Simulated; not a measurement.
# H2BaGa2, r2SCAN: a self-consistent calculation at fixed positions

Program: an electronic-structure code (development build), plane waves with its own PAW datasets. The cell matches entry 4123998 of the Crystallography Open Database, at 1.006 times its volume per atom.

## Input

Lengths are in Å, energies in eV and positions fractional. Keys for the starting density, mixing and convergence are left out.

```yaml
crystal:
  lattice:
    - [4.53732386, 0.0, 0.0]
    - [-2.26866193, 3.92943508, 0.0]
    - [0.0, 0.0, 4.90853759]
  atoms:
    - { symbol: H, position: [0.3333, 0.6667, 0.1232] }
    - { symbol: H, position: [0.6667, 0.3333, 0.8768] }
    - { symbol: Ba, position: [0.0, 0.0, 0.0] }
    - { symbol: Ga, position: [0.3333, 0.6667, 0.468] }
    - { symbol: Ga, position: [0.6667, 0.3333, 0.532] }
kpoints:
  mp_grid: { grid: [5, 5, 4], shift: [0.0, 0.0, 0.0] }
magnetization:
  spin_polarized: false
scf:
  occupations: { method: fermi_dirac }
  lower_state_search: "off"
hamiltonian:
  pseudopotentials: { kind: paw }
  xc: r2scan
basis:
  ecutwfc: 500
```

## Result

- Free energy: -13579.6276 eV per cell, -2715.9255 eV per atom (its zero depends on the PAW datasets)
- Energy extrapolated to zero smearing: -13579.6215 eV per cell
- Valence electrons: 38
- k-points at the start of the run: 33
- Spin: not polarised

Electrons near each atom are the smooth valence density's integral over a sphere (radii in Å: H 0.66, Ba 1.40, Ga 1.40). The spheres may overlap, only waves up to 11 Å⁻¹ are summed, and the values aren't ionic charges.

| Atom | Electrons |
|---|---|
| H 1 | 0.68 |
| H 2 | 0.68 |
| Ba 3 | 7.35 |
| Ga 4 | 12.14 |
| Ga 5 | 12.14 |

Long-wave Fourier components of the smooth valence density, as its integral over the cell times exp(-iG·r), in electrons:

| h k l | d, Å | Re | Im |
|---|---|---|---|
| 0 0 1 | 4.909 | -14.3 | 0.00 |
| 1 -1 0 | 3.929 | -6.13 | 0.00 |
| 1 0 0 | 3.929 | -6.12 | 0.00 |
| 0 1 0 | 3.929 | -6.12 | 0.00 |
| 1 -1 1 | 3.068 | 16.1 | 0.00 |
| 1 -1 -1 | 3.068 | 7.97 | 0.00 |
| 0 1 1 | 3.068 | 16.1 | 0.00 |
| 0 1 -1 | 3.068 | 7.95 | 0.00 |
| 1 0 1 | 3.068 | 7.95 | 0.00 |
| 1 0 -1 | 3.068 | 16.1 | 0.00 |
| 0 0 2 | 2.454 | 17.1 | 0.00 |
| 1 -2 0 | 2.269 | 17.9 | 0.00 |
| 2 -1 0 | 2.269 | 17.9 | 0.00 |
| 1 1 0 | 2.269 | 17.9 | 0.00 |

This state isn't known to be the ground state.
